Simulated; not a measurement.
# NiN2C2S2, a composed functional: a self-consistent calculation at fixed positions

Program: an electronic-structure code (development build), plane waves with its own PAW datasets. The cell is a known structure type with other elements put in, then strained and with its atoms displaced. It was generated, and needn't be a real material.

## Input

Lengths are in Å, energies in eV and positions fractional. Keys for the starting density, mixing and convergence are left out.

```yaml
crystal:
  lattice:
    - [0.038088, 3.820807, -0.040254]
    - [5.365199, -1.857245, -0.037415]
    - [1.698918, 0.078311, -6.104996]
  atoms:
    - { symbol: Ni, position: [0.980556, 0.988687, 0.012416] }
    - { symbol: "N", position: [0.830964, 0.721487, 0.821356] }
    - { symbol: "N", position: [0.132843, 0.289892, 0.185601] }
    - { symbol: C, position: [0.761665, 0.511494, 0.77609] }
    - { symbol: C, position: [0.238022, 0.490237, 0.222493] }
    - { symbol: S, position: [0.618851, 0.24245, 0.736783] }
    - { symbol: S, position: [0.392756, 0.76916, 0.266245] }
kpoints:
  mp_grid: { grid: [5, 4, 3], shift: [0.5, 0.0, 0.0] }
magnetization:
  spin_polarized: false
scf:
  occupations: { method: gaussian, width: 0.0123 }
  lower_state_search: "off"
hamiltonian:
  pseudopotentials: { kind: paw }
  xc: { exchange: { b88: 0.35, pbe: 0.65 }, correlation: pbesol }
total_charge: 1
basis:
  ecutwfc: 420
```

## Result

- Free energy: -8934.1263 eV per cell, -1276.3038 eV per atom (its zero depends on the PAW datasets)
- Energy extrapolated to zero smearing: -8934.1256 eV per cell
- Valence electrons: 47
- k-points at the start of the run: 31
- Spin: not polarised

Electrons near each atom are the smooth valence density's integral over a sphere (radii in Å: Ni 1.38, N 1.02, C 1.06, S 1.32). The spheres may overlap, only waves up to 11 Å⁻¹ are summed, and the values aren't ionic charges.

| Atom | Electrons |
|---|---|
| Ni 1 | 17.05 |
| N 2 | 5.03 |
| N 3 | 5.22 |
| C 4 | 4.70 |
| C 5 | 4.88 |
| S 6 | 5.64 |
| S 7 | 5.53 |

Long-wave Fourier components of the smooth valence density, as its integral over the cell times exp(-iG·r), in electrons:

| h k l | d, Å | Re | Im |
|---|---|---|---|
| 0 0 1 | 6.085 | 20.4 | -1.35 |
| 0 1 0 | 5.171 | 8.51 | 1.21 |
| 0 1 1 | 4.626 | 13.9 | -0.01 |
| 1 0 0 | 3.599 | 14.2 | 2.44 |
| 1 -1 0 | 3.567 | 14.8 | 1.51 |
| 0 1 -1 | 3.491 | 13.3 | 2.22 |
| 1 0 1 | 3.268 | 2.41 | 0.40 |
| 1 -1 -1 | 3.186 | 2.83 | 1.29 |
| 0 0 2 | 3.043 | -0.25 | -1.90 |
| 0 1 2 | 3.014 | 12.4 | -0.72 |
| 1 -1 1 | 2.979 | 27.7 | 0.43 |
| 1 0 -1 | 2.951 | 27.2 | 3.44 |
| 0 2 1 | 2.661 | 14.9 | 0.77 |
| 1 1 1 | 2.587 | 8.42 | 1.55 |

This state isn't known to be the ground state.
